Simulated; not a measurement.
# IrHf, a composed functional +U: a self-consistent calculation at fixed positions

Program: an electronic-structure code (development build), plane waves with its own PAW datasets. The cell is a known structure type with other elements put in, then strained and with its atoms displaced. It was generated, and needn't be a real material.

## Input

Lengths are in Å, energies in eV and positions fractional. Keys for the starting density, mixing and convergence are left out.

```yaml
crystal:
  lattice:
    - [2.98824, 0.012642, 0.077699]
    - [0.012642, 2.912098, -0.085304]
    - [0.10539, -0.115706, 3.954577]
  atoms:
    - { symbol: Ir, position: [0.04591, 0.002309, 0.979113] }
    - { symbol: Hf, position: [0.578305, 0.462732, 0.489891] }
kpoints:
  mp_grid: { grid: [6, 6, 5], shift: [0.5, 0.5, 0.0] }
magnetization:
  spin_polarized: false
scf:
  occupations: { method: fermi_dirac }
  lower_state_search: "off"
hamiltonian:
  pseudopotentials: { kind: paw }
  xc: { exchange: r2scan, correlation: pbe }
  hubbard:
    projectors: all-electron-ortho-atomic
    sites: [{ species: Ir, l: d, u: 2.47, j: 0.45 }]
basis:
  ecutwfc: 500
```

## Result

- Free energy: -27677.5532 eV per cell, -13838.7766 eV per atom (its zero depends on the PAW datasets)
- Energy extrapolated to zero smearing: -27677.5303 eV per cell
- Valence electrons: 43
- k-points at the start of the run: 90
- Spin: not polarised

Electrons near each atom are the smooth valence density's integral over a sphere (radii in Å: Ir 1.40, Hf 1.40). The spheres may overlap, only waves up to 11 Å⁻¹ are summed, and the values aren't ionic charges.

| Atom | Electrons |
|---|---|
| Ir 1 | 16.17 |
| Hf 2 | 24.13 |

Eigenvalues of the Hubbard occupation matrices (for one spin):

- Ir 1 5d: 0.69 0.76 0.83 0.85 0.90

Long-wave Fourier components of the smooth valence density, as its integral over the cell times exp(-iG·r), in electrons:

| h k l | d, Å | Re | Im |
|---|---|---|---|
| 0 0 1 | 3.945 | -7.82 | 0.35 |
| 1 0 0 | 2.985 | -5.67 | 5.36 |
| 0 1 0 | 2.908 | -6.81 | -4.12 |
| 1 0 1 | 2.444 | 21.2 | -7.40 |
| 0 1 -1 | 2.410 | 22.0 | 1.37 |
| 1 0 -1 | 2.322 | 18.7 | -10.4 |
| 0 1 1 | 2.278 | 20.3 | 4.90 |
| 1 1 0 | 2.095 | 18.3 | -5.11 |
| 1 -1 0 | 2.072 | 15.3 | -10.0 |
| 0 0 2 | 1.973 | 17.1 | 2.92 |
| 1 -1 1 | 1.897 | -3.95 | 6.29 |
| 1 1 -1 | 1.854 | -6.10 | 1.46 |
| 1 1 1 | 1.846 | -6.06 | 1.30 |
| 1 -1 -1 | 1.778 | -3.31 | 5.68 |

This state isn't known to be the ground state.
